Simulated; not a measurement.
# Dy6Pt2, PBE: a self-consistent calculation at fixed positions

Program: an electronic-structure code (development build), plane waves with its own PAW datasets. The cell is a known structure type with other elements put in, at an estimated volume. It was generated, and needn't be a real material.

## Input

Lengths are in Å, energies in eV and positions fractional. Keys for the starting density, mixing and convergence are left out.

```yaml
crystal:
  lattice:
    - [5.86800154, 0.0, 0.0]
    - [0.0, 5.86800154, 0.0]
    - [0.0, 0.0, 5.86800154]
  atoms:
    - { symbol: Dy, position: [0.25, 0.0, 0.5], spin: 5.0 }
    - { symbol: Dy, position: [0.5, 0.75, 0.0], spin: 5.0 }
    - { symbol: Dy, position: [0.75, 0.0, 0.5], spin: 5.0 }
    - { symbol: Dy, position: [0.5, 0.25, 0.0], spin: 5.0 }
    - { symbol: Dy, position: [0.0, 0.5, 0.75], spin: 5.0 }
    - { symbol: Dy, position: [0.0, 0.5, 0.25], spin: 5.0 }
    - { symbol: Pt, position: [0.0, 0.0, 0.0] }
    - { symbol: Pt, position: [0.5, 0.5, 0.5] }
kpoints:
  mp_grid: { grid: [3, 3, 3], shift: [0.5, 0.5, 0.5] }
magnetization:
  spin_polarized: true
scf:
  occupations: { method: fermi_dirac }
hamiltonian:
  pseudopotentials: { kind: paw }
  xc: pbe
basis:
  ecutwfc: 420
```

## Result

- Free energy: -88681.3602 eV per cell, -11085.1700 eV per atom (its zero depends on the PAW datasets)
- Energy extrapolated to zero smearing: -88680.9009 eV per cell
- Valence electrons: 156
- k-points at the start of the run: 14 (the crystal's symmetry wasn't imposed)
- Spin: collinear
- Total spin moment of the cell: about 29.4 μB

Electrons near each atom are the smooth valence density's integral over a sphere (radii in Å: Dy 1.40, Pt 1.40). The spheres may overlap, only waves up to 11 Å⁻¹ are summed, and the values aren't ionic charges. The spin moments are the program's own, from other spheres that don't overlap.

| Atom | Electrons | Spin moment, μB |
|---|---|---|
| Dy 1 | 17.91 | 4.71 |
| Dy 2 | 17.91 | 4.71 |
| Dy 3 | 17.91 | 4.71 |
| Dy 4 | 17.91 | 4.71 |
| Dy 5 | 17.91 | 4.71 |
| Dy 6 | 17.91 | 4.71 |
| Pt 7 | 16.83 | 0.04 |
| Pt 8 | 16.83 | 0.04 |

Long-wave Fourier components of the smooth valence density, as its integral over the cell times exp(-iG·r), in electrons:

| h k l | d, Å | Re | Im |
|---|---|---|---|
| 0 1 1 | 4.149 | -2.92 | 0.00 |
| 0 1 -1 | 4.149 | -2.91 | 0.00 |
| 1 0 1 | 4.149 | -2.91 | 0.00 |
| 1 0 -1 | 4.149 | -2.92 | 0.00 |
| 1 1 0 | 4.149 | -2.92 | 0.00 |
| 1 -1 0 | 4.149 | -2.91 | 0.00 |
| 0 0 2 | 2.934 | 46.2 | 0.01 |
| 0 2 0 | 2.934 | 46.2 | -0.01 |
| 2 0 0 | 2.934 | 46.2 | 0.01 |
| 0 1 2 | 2.624 | 45.3 | 0.00 |
| 0 1 -2 | 2.624 | 45.3 | 0.00 |
| 0 2 1 | 2.624 | -45.3 | 0.00 |
| 0 2 -1 | 2.624 | -45.3 | 0.00 |
| 1 0 2 | 2.624 | -45.3 | 0.00 |

This state isn't known to be the ground state. An open f shell has many self-consistent states, and a run often ends in a higher one.
